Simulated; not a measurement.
# Ru2As4, a composed functional: a self-consistent calculation at fixed positions

Program: an electronic-structure code (development build), plane waves with its own PAW datasets. The cell matches entry 9009914 of the Crystallography Open Database, at 1.030 times its volume per atom.

## Input

Lengths are in Å, energies in eV and positions fractional. Keys for the starting density, mixing and convergence are left out.

```yaml
crystal:
  lattice:
    - [5.48082707, 0.0, 0.0]
    - [0.0, 6.2436939, 0.0]
    - [0.0, 0.0, 2.99744564]
  atoms:
    - { symbol: Ru, position: [0.0, 0.0, 0.0] }
    - { symbol: Ru, position: [0.5, 0.5, 0.5] }
    - { symbol: As, position: [0.17, 0.3666, 0.0] }
    - { symbol: As, position: [0.83, 0.6334, 0.0] }
    - { symbol: As, position: [0.67, 0.1334, 0.5] }
    - { symbol: As, position: [0.33, 0.8666, 0.5] }
kpoints:
  mp_grid: { grid: [4, 3, 6], shift: [0.5, 0.5, 0.5] }
magnetization:
  spin_polarized: false
scf:
  occupations: { method: fermi_dirac }
  lower_state_search: "off"
hamiltonian:
  pseudopotentials: { kind: paw }
  xc: { exchange: rpbe, correlation: lda }
basis:
  ecutwfc: 420
```

## Result

- Free energy: -31466.4845 eV per cell, -5244.4141 eV per atom (its zero depends on the PAW datasets)
- Energy extrapolated to zero smearing: -31466.4807 eV per cell
- Valence electrons: 92
- k-points at the start of the run: 12
- Spin: not polarised

Electrons near each atom are the smooth valence density's integral over a sphere (radii in Å: Ru 1.40, As 1.40). The spheres may overlap, only waves up to 11 Å⁻¹ are summed, and the values aren't ionic charges.

| Atom | Electrons |
|---|---|
| Ru 1 | 15.44 |
| Ru 2 | 15.44 |
| As 3 | 14.28 |
| As 4 | 14.28 |
| As 5 | 14.28 |
| As 6 | 14.28 |

Long-wave Fourier components of the smooth valence density, as its integral over the cell times exp(-iG·r), in electrons:

| h k l | d, Å | Re | Im |
|---|---|---|---|
| 1 1 0 | 4.119 | 8.97 | 0.00 |
| 1 -1 0 | 4.119 | 8.97 | 0.00 |
| 0 2 0 | 3.122 | 15.7 | 0.00 |
| 2 0 0 | 2.740 | -2.54 | 0.00 |
| 1 2 0 | 2.713 | 32.5 | 0.00 |
| 1 -2 0 | 2.713 | -32.5 | 0.00 |
| 0 1 1 | 2.702 | -7.49 | 0.00 |
| 0 1 -1 | 2.702 | -7.49 | 0.00 |
| 1 0 1 | 2.630 | 34.8 | 0.00 |
| 1 0 -1 | 2.630 | 34.8 | 0.00 |
| 2 1 0 | 2.509 | -22.2 | 0.00 |
| 2 -1 0 | 2.509 | 22.2 | 0.00 |
| 1 1 1 | 2.424 | -22.4 | 0.00 |
| 1 1 -1 | 2.424 | -22.4 | 0.00 |

This state isn't known to be the ground state.
